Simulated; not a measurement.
# CaCuP2O6, LDA +U: a self-consistent calculation at fixed positions

Program: an electronic-structure code (development build), plane waves with its own PAW datasets. The cell is a known structure type with other elements put in, at an estimated volume. It was generated, and needn't be a real material.

## Input

Lengths are in Å, energies in eV and positions fractional. Keys for the starting density, mixing and convergence are left out.

```yaml
crystal:
  lattice:
    - [5.08975098, 0.0, 0.0]
    - [-2.54487599, 4.40785993, 0.0]
    - [-2.54487599, 1.46928631, 5.64986329]
  atoms:
    - { symbol: Ca, position: [0.0, 0.0, 0.0] }
    - { symbol: Cu, position: [0.5, 0.5, 0.5] }
    - { symbol: P, position: [0.2431, 0.7569, 0.7293] }
    - { symbol: P, position: [0.7569, 0.2431, 0.2707] }
    - { symbol: O, position: [0.4922, 0.7203, 0.732] }
    - { symbol: O, position: [0.2797, 0.0399, 0.732] }
    - { symbol: O, position: [0.9601, 0.5078, 0.732] }
    - { symbol: O, position: [0.5078, 0.2797, 0.268] }
    - { symbol: O, position: [0.7203, 0.9601, 0.268] }
    - { symbol: O, position: [0.0399, 0.4922, 0.268] }
kpoints:
  mp_grid: { grid: [4, 4, 3], shift: [0.0, 0.0, 0.0] }
magnetization:
  spin_polarized: false
scf:
  occupations: { method: methfessel_paxton, width: 0.1099 }
  lower_state_search: "off"
hamiltonian:
  pseudopotentials: { kind: paw }
  xc: lda
  hubbard:
    projectors: all-electron-ortho-atomic
    sites: [{ species: Cu, l: d, u: 7.59, j: 0.63 }]
total_charge: -2
basis:
  ecutwfc: 420
```

## Result

- Free energy: -13089.5216 eV per cell, -1308.9522 eV per atom (its zero depends on the PAW datasets)
- Energy extrapolated to zero smearing: -13089.5212 eV per cell
- Valence electrons: 77
- k-points at the start of the run: 26
- Spin: not polarised

Electrons near each atom are the smooth valence density's integral over a sphere (radii in Å: Ca 1.40, Cu 1.40, P 1.39, O 0.95). The spheres may overlap, only waves up to 11 Å⁻¹ are summed, and the values aren't ionic charges.

| Atom | Electrons |
|---|---|
| Ca 1 | 8.59 |
| Cu 2 | 18.59 |
| P 3 | 11.66 |
| P 4 | 11.66 |
| O 5 | 6.09 |
| O 6 | 6.09 |
| O 7 | 6.09 |
| O 8 | 6.09 |
| O 9 | 6.09 |
| O 10 | 6.09 |

Eigenvalues of the Hubbard occupation matrices (for one spin):

- Cu 2 3d: 0.99 0.99 1.00 1.00 1.00

Long-wave Fourier components of the smooth valence density, as its integral over the cell times exp(-iG·r), in electrons:

| h k l | d, Å | Re | Im |
|---|---|---|---|
| 0 0 1 | 5.650 | -14.1 | 0.00 |
| 1 0 0 | 4.266 | -11.4 | 0.00 |
| 1 -1 -1 | 4.266 | -11.4 | 0.00 |
| 0 1 0 | 4.266 | -11.4 | 0.00 |
| 1 -1 0 | 3.910 | 10.0 | 0.00 |
| 0 1 1 | 3.910 | 10.0 | 0.00 |
| 1 0 -1 | 3.910 | 10.0 | 0.00 |
| 0 1 -1 | 3.055 | 31.0 | 0.00 |
| 1 0 1 | 3.055 | 31.0 | 0.00 |
| 1 -1 -2 | 3.055 | 31.0 | 0.00 |
| 0 0 2 | 2.825 | -8.17 | 0.00 |
| 1 0 -2 | 2.687 | -5.12 | 0.00 |
| 0 1 2 | 2.687 | -5.12 | 0.00 |
| 1 -1 1 | 2.687 | -5.11 | 0.00 |

This state isn't known to be the ground state.
